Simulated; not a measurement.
# Ag5Sr, PBE with spin-orbit coupling: a self-consistent calculation at fixed positions

Program: an electronic-structure code (development build), plane waves with its own PAW datasets. The cell matches entry 1509930 of the Crystallography Open Database, at 1.024 times its volume per atom.

## Input

Lengths are in Å, energies in eV and positions fractional. Keys for the starting density, mixing and convergence are left out.

```yaml
crystal:
  lattice:
    - [5.689024, 0.0, 0.0]
    - [-2.844512, 4.926842, 0.0]
    - [0.0, 0.0, 4.667943]
  atoms:
    - { symbol: Ag, position: [0.5, 0.0, 0.5] }
    - { symbol: Ag, position: [0.5, 0.5, 0.5] }
    - { symbol: Ag, position: [0.0, 0.5, 0.5] }
    - { symbol: Sr, position: [0.0, 0.0, 0.0] }
    - { symbol: Ag, position: [0.3333, 0.6667, 0.0] }
    - { symbol: Ag, position: [0.6666, 0.3333, 0.0] }
kpoints:
  mp_grid: { grid: [4, 4, 4], shift: [0.0, 0.0, 0.0] }
magnetization:
  noncollinear: true
  spin_orbit: true
scf:
  occupations: { method: fermi_dirac }
hamiltonian:
  pseudopotentials: { kind: paw_fr }
  xc: pbe
basis:
  ecutwfc: 420
```

## Result

- Free energy: -41510.5111 eV per cell, -6918.4185 eV per atom (its zero depends on the PAW datasets)
- Energy extrapolated to zero smearing: -41510.4606 eV per cell
- Valence electrons: 105
- k-points at the start of the run: 21
- Spin: spinor wavefunctions, with every site's spin moment under 0.01 μB

Electrons near each atom are the smooth valence density's integral over a sphere (radii in Å: Ag 1.40, Sr 1.40). The spheres may overlap, only waves up to 11 Å⁻¹ are summed, and the values aren't ionic charges.

| Atom | Electrons |
|---|---|
| Ag 1 | 18.09 |
| Ag 2 | 18.09 |
| Ag 3 | 18.09 |
| Sr 4 | 7.99 |
| Ag 5 | 18.09 |
| Ag 6 | 18.09 |

Long-wave Fourier components of the smooth valence density, as its integral over the cell times exp(-iG·r), in electrons:

| h k l | d, Å | Re | Im |
|---|---|---|---|
| 0 1 0 | 4.927 | -25.3 | 0.00 |
| 1 0 0 | 4.927 | -25.3 | -0.01 |
| 1 -1 0 | 4.927 | -25.3 | -0.01 |
| 0 0 1 | 4.668 | -9.01 | 0.00 |
| 0 1 1 | 3.389 | 5.26 | 0.00 |
| 0 1 -1 | 3.389 | 5.26 | 0.00 |
| 1 0 1 | 3.389 | 5.26 | 0.00 |
| 1 0 -1 | 3.389 | 5.26 | 0.00 |
| 1 -1 1 | 3.389 | 5.26 | 0.00 |
| 1 -1 -1 | 3.389 | 5.26 | 0.00 |
| 1 1 0 | 2.845 | 16.4 | 0.01 |
| 1 -2 0 | 2.845 | 16.4 | 0.01 |
| 2 -1 0 | 2.845 | 16.4 | 0.02 |
| 0 2 0 | 2.463 | 24.8 | 0.00 |

This state isn't known to be the ground state.
